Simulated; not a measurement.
# Se4Zn4, r2SCAN: a self-consistent calculation at fixed positions

Program: an electronic-structure code (development build), plane waves with its own PAW datasets. The cell is a crystal's, with a point defect. It was generated, and needn't be a real material.

## Input

Lengths are in Å, energies in eV and positions fractional. Keys for the starting density, mixing and convergence are left out.

```yaml
crystal:
  lattice:
    - [-5.653802, -0.02009, 0.096608]
    - [-0.096608, 0.022507, 5.604283]
    - [2.798688, 5.570349, 2.776345]
  atoms:
    - { symbol: Se, position: [0.87826, 0.116751, 0.252418] }
    - { symbol: Zn, position: [0.343146, 0.668362, 0.229667] }
    - { symbol: Zn, position: [0.620652, 0.871108, 0.745051] }
    - { symbol: Zn, position: [0.139251, 0.370024, 0.771045] }
    - { symbol: Se, position: [0.985783, 0.952744, 0.018975] }
    - { symbol: Se, position: [0.48731, 0.518348, 0.967097] }
    - { symbol: Zn, position: [0.74629, 0.78488, 0.503901] }
    - { symbol: Se, position: [0.265436, 0.243461, 0.484389] }
kpoints:
  mp_grid: { grid: [4, 4, 3], shift: [0.5, 0.5, 0.5] }
magnetization:
  spin_polarized: true
scf:
  occupations: { method: fermi_dirac }
hamiltonian:
  pseudopotentials: { kind: paw }
  xc: r2scan
total_charge: 2
basis:
  ecutwfc: 500
```

## Result

- Free energy: -35229.9543 eV per cell, -4403.7443 eV per atom (its zero depends on the PAW datasets)
- Energy extrapolated to zero smearing: -35229.9127 eV per cell
- Valence electrons: 110
- k-points at the start of the run: 24
- Spin: collinear, with every site's spin moment under 0.01 μB

Electrons near each atom are the smooth valence density's integral over a sphere (radii in Å: Se 1.40, Zn 1.40). The spheres may overlap, only waves up to 11 Å⁻¹ are summed, and the values aren't ionic charges.

| Atom | Electrons |
|---|---|
| Se 1 | 14.93 |
| Zn 2 | 11.45 |
| Zn 3 | 11.50 |
| Zn 4 | 11.04 |
| Se 5 | 15.25 |
| Se 6 | 15.01 |
| Zn 7 | 11.26 |
| Se 8 | 14.97 |

Long-wave Fourier components of the smooth valence density, as its integral over the cell times exp(-iG·r), in electrons:

| h k l | d, Å | Re | Im |
|---|---|---|---|
| 0 0 1 | 5.549 | 5.30 | -3.25 |
| 1 0 -1 | 5.051 | 1.64 | 10.3 |
| 1 0 0 | 5.021 | 1.59 | -3.17 |
| 0 1 1 | 5.017 | -6.74 | -0.19 |
| 0 1 0 | 4.984 | 7.26 | 1.86 |
| 1 1 0 | 4.048 | 5.26 | 6.63 |
| 1 -1 -1 | 3.912 | 1.30 | -3.52 |
| 1 1 1 | 3.272 | 42.1 | -33.9 |
| 1 1 -1 | 3.269 | 41.4 | 36.9 |
| 1 -1 -2 | 3.214 | 43.6 | -40.2 |
| 1 -1 0 | 3.181 | 39.5 | 36.4 |
| 1 0 -2 | 3.106 | -6.27 | 1.61 |
| 0 1 2 | 3.099 | 5.18 | -5.73 |
| 1 0 1 | 3.085 | 1.81 | -7.11 |

This state isn't known to be the ground state.
